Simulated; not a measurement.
# Zn2Se2, r2SCAN: a self-consistent calculation at fixed positions

Program: an electronic-structure code (development build), plane waves with its own PAW datasets. The cell is a known structure type with other elements put in, then strained and with its atoms displaced. It was generated, and needn't be a real material.

## Input

Lengths are in Å, energies in eV and positions fractional. Keys for the starting density, mixing and convergence are left out.

```yaml
crystal:
  lattice:
    - [1.945665, 3.451893, 0.04539]
    - [-2.082913, 3.531133, 0.043953]
    - [0.00235, 0.084377, 6.388269]
  atoms:
    - { symbol: Zn, position: [0.755462, 0.6139, 0.953956] }
    - { symbol: Zn, position: [0.247074, 0.376957, 0.480584] }
    - { symbol: Se, position: [0.683801, 0.605294, 0.332774] }
    - { symbol: Se, position: [0.294909, 0.434532, 0.840061] }
kpoints:
  mp_grid: { grid: [5, 5, 3], shift: [0.0, 0.5, 0.5] }
magnetization:
  spin_polarized: false
scf:
  occupations: { method: fermi_dirac }
  lower_state_search: "off"
hamiltonian:
  pseudopotentials: { kind: paw }
  xc: r2scan
basis:
  ecutwfc: 500
```

## Result

- Free energy: -17609.2853 eV per cell, -4402.3213 eV per atom (its zero depends on the PAW datasets)
- Energy extrapolated to zero smearing: -17609.2853 eV per cell
- Valence electrons: 56
- k-points at the start of the run: 38
- Spin: not polarised

Electrons near each atom are the smooth valence density's integral over a sphere (radii in Å: Zn 1.40, Se 1.40). The spheres may overlap, only waves up to 11 Å⁻¹ are summed, and the values aren't ionic charges.

| Atom | Electrons |
|---|---|
| Zn 1 | 11.72 |
| Zn 2 | 11.47 |
| Se 3 | 15.28 |
| Se 4 | 15.51 |

Long-wave Fourier components of the smooth valence density, as its integral over the cell times exp(-iG·r), in electrons:

| h k l | d, Å | Re | Im |
|---|---|---|---|
| 0 0 1 | 6.387 | 0.17 | 1.39 |
| 0 1 0 | 3.548 | -33.9 | 2.19 |
| 1 1 0 | 3.489 | -17.1 | 0.03 |
| 1 0 0 | 3.429 | -7.55 | -0.56 |
| 0 0 2 | 3.193 | 5.07 | 27.0 |
| 0 1 1 | 3.118 | 6.16 | 3.37 |
| 1 1 1 | 3.096 | -15.2 | -0.42 |
| 0 1 -1 | 3.086 | -8.54 | 7.56 |
| 1 0 1 | 3.039 | 15.0 | 7.14 |
| 1 1 -1 | 3.029 | 17.0 | -0.86 |
| 1 0 -1 | 3.004 | -13.5 | 4.43 |
| 0 1 2 | 2.388 | -5.47 | -20.4 |
| 1 1 2 | 2.387 | -6.49 | -5.87 |
| 0 1 -2 | 2.360 | 0.38 | 15.8 |

This state isn't known to be the ground state.
